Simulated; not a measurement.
# Cs2NaVCl6, PBE: a self-consistent calculation at fixed positions

Program: an electronic-structure code (development build), plane waves with its own PAW datasets. The cell is strained, with displaced atoms. It was generated, and needn't be a real material.

## Input

Lengths are in Å, energies in eV and positions fractional. Keys for the starting density, mixing and convergence are left out.

```yaml
crystal:
  lattice:
    - [-0.036366, 5.089875, 5.084012]
    - [5.219682, -0.026934, 5.07458]
    - [5.254121, 5.114881, -0.061373]
  atoms:
    - { symbol: Cs, position: [0.281496, 0.242323, 0.218481] }
    - { symbol: Cs, position: [0.703338, 0.767666, 0.76535] }
    - { symbol: Na, position: [0.481197, 0.513755, 0.498548] }
    - { symbol: V, position: [0.96955, 0.014477, 0.037256] }
    - { symbol: Cl, position: [0.222351, 0.755866, 0.775497] }
    - { symbol: Cl, position: [0.726547, 0.247024, 0.780484] }
    - { symbol: Cl, position: [0.798308, 0.236214, 0.243745] }
    - { symbol: Cl, position: [0.263273, 0.743893, 0.226366] }
    - { symbol: Cl, position: [0.739942, 0.806417, 0.216262] }
    - { symbol: Cl, position: [0.2186, 0.252978, 0.749572] }
kpoints:
  mp_grid: { grid: [3, 3, 3], shift: [0.0, 0.5, 0.5] }
magnetization:
  spin_polarized: false
scf:
  occupations: { method: fermi_dirac }
  lower_state_search: "off"
hamiltonian:
  pseudopotentials: { kind: paw }
  xc: pbe
basis:
  ecutwfc: 420
```

## Result

- Free energy: -22232.9397 eV per cell, -2223.2940 eV per atom (its zero depends on the PAW datasets)
- Energy extrapolated to zero smearing: -22232.7553 eV per cell
- Valence electrons: 82
- k-points at the start of the run: 14
- Spin: not polarised

Electrons near each atom are the smooth valence density's integral over a sphere (radii in Å: Cs 1.40, Na 1.40, V 1.40, Cl 1.28). The spheres may overlap, only waves up to 11 Å⁻¹ are summed, and the values aren't ionic charges.

| Atom | Electrons |
|---|---|
| Cs 1 | 6.70 |
| Cs 2 | 6.69 |
| Na 3 | 8.34 |
| V 4 | 11.99 |
| Cl 5 | 6.21 |
| Cl 6 | 6.22 |
| Cl 7 | 6.26 |
| Cl 8 | 6.24 |
| Cl 9 | 6.28 |
| Cl 10 | 6.22 |

Long-wave Fourier components of the smooth valence density, as the integral over the cell of the density times exp(-iG·r), in electrons:

| h k l | d, Å | Re | Im |
|---|---|---|---|
| 0 0 1 | 6.004 | 9.26 | -2.37 |
| 1 0 0 | 5.964 | 2.09 | 0.74 |
| 0 1 0 | 5.951 | 6.76 | -0.69 |
| 1 1 1 | 5.909 | 4.72 | -1.52 |
| 0 1 1 | 5.255 | 17.5 | -4.74 |
| 1 0 1 | 5.116 | 17.3 | 0.52 |
| 1 1 0 | 5.109 | 18.0 | 2.01 |
| 1 0 -1 | 3.688 | 14.6 | 4.94 |
| 1 -1 0 | 3.666 | 14.8 | 8.19 |
| 1 1 2 | 3.665 | 15.2 | 0.62 |
| 1 2 1 | 3.638 | 15.9 | 0.30 |
| 0 1 -1 | 3.634 | 16.3 | 2.77 |
| 2 1 1 | 3.597 | 15.0 | -0.93 |
| 0 1 2 | 3.167 | -1.05 | -4.13 |

This state isn't known to be the ground state.
